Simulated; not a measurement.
# Cu, PBE: a self-consistent calculation at fixed positions

Program: an electronic-structure code (development build), plane waves with its own PAW datasets. The system is an isolated atom, molecule or cluster in a periodic box.

## Input

Lengths are in Å, energies in eV and positions fractional. Keys for the starting density, mixing and convergence are left out.

```yaml
crystal:
  lattice:
    - [9.636448, 0.0, 0.0]
    - [0.0, 5.464952, 0.0]
    - [0.0, 0.0, 8.684997]
  atoms:
    - { symbol: Cu, position: [0.257564, 0.939633, 0.635522] }
kpoints:
  mp_grid: { grid: [1, 1, 1], shift: [0.0, 0.0, 0.0] }
magnetization:
  spin_polarized: false
scf:
  occupations: { method: fermi_dirac }
  lower_state_search: "off"
hamiltonian:
  pseudopotentials: { kind: paw }
  xc: pbe
basis:
  ecutwfc: 420
```

## Result

- Free energy: -6621.7313 eV per cell, -6621.7313 eV per atom (its zero depends on the PAW datasets)
- Energy extrapolated to zero smearing: -6621.6444 eV per cell
- Valence electrons: 19
- k-points at the start of the run: 1
- Spin: not polarised

Electrons near each atom are the smooth valence density's integral over a sphere (radii in Å: Cu 1.40). The spheres may overlap, only waves up to 11 Å⁻¹ are summed, and the values aren't ionic charges.

| Atom | Electrons |
|---|---|
| Cu 1 | 17.88 |

Long-wave Fourier components of the smooth valence density, as its integral over the cell times exp(-iG·r), in electrons:

| h k l | d, Å | Re | Im |
|---|---|---|---|
| 1 0 0 | 9.636 | -0.87 | -18.4 |
| 0 0 1 | 8.685 | -12.0 | 13.7 |
| 1 0 1 | 6.451 | 13.9 | 11.0 |
| 1 0 -1 | 6.451 | -12.8 | 12.3 |
| 0 1 0 | 5.465 | 16.0 | 6.38 |
| 2 0 0 | 4.818 | -16.8 | 1.60 |
| 1 1 0 | 4.754 | 5.47 | -15.9 |
| 1 -1 0 | 4.754 | -6.96 | -15.3 |
| 0 1 1 | 4.625 | -14.9 | 7.60 |
| 0 1 -1 | 4.625 | -5.57 | -15.7 |
| 0 0 2 | 4.343 | -2.18 | -16.4 |
| 2 0 1 | 4.213 | 9.59 | -13.3 |
| 2 0 -1 | 4.213 | 11.9 | 11.3 |
| 1 1 1 | 4.170 | 8.10 | 14.2 |

This state isn't known to be the ground state.
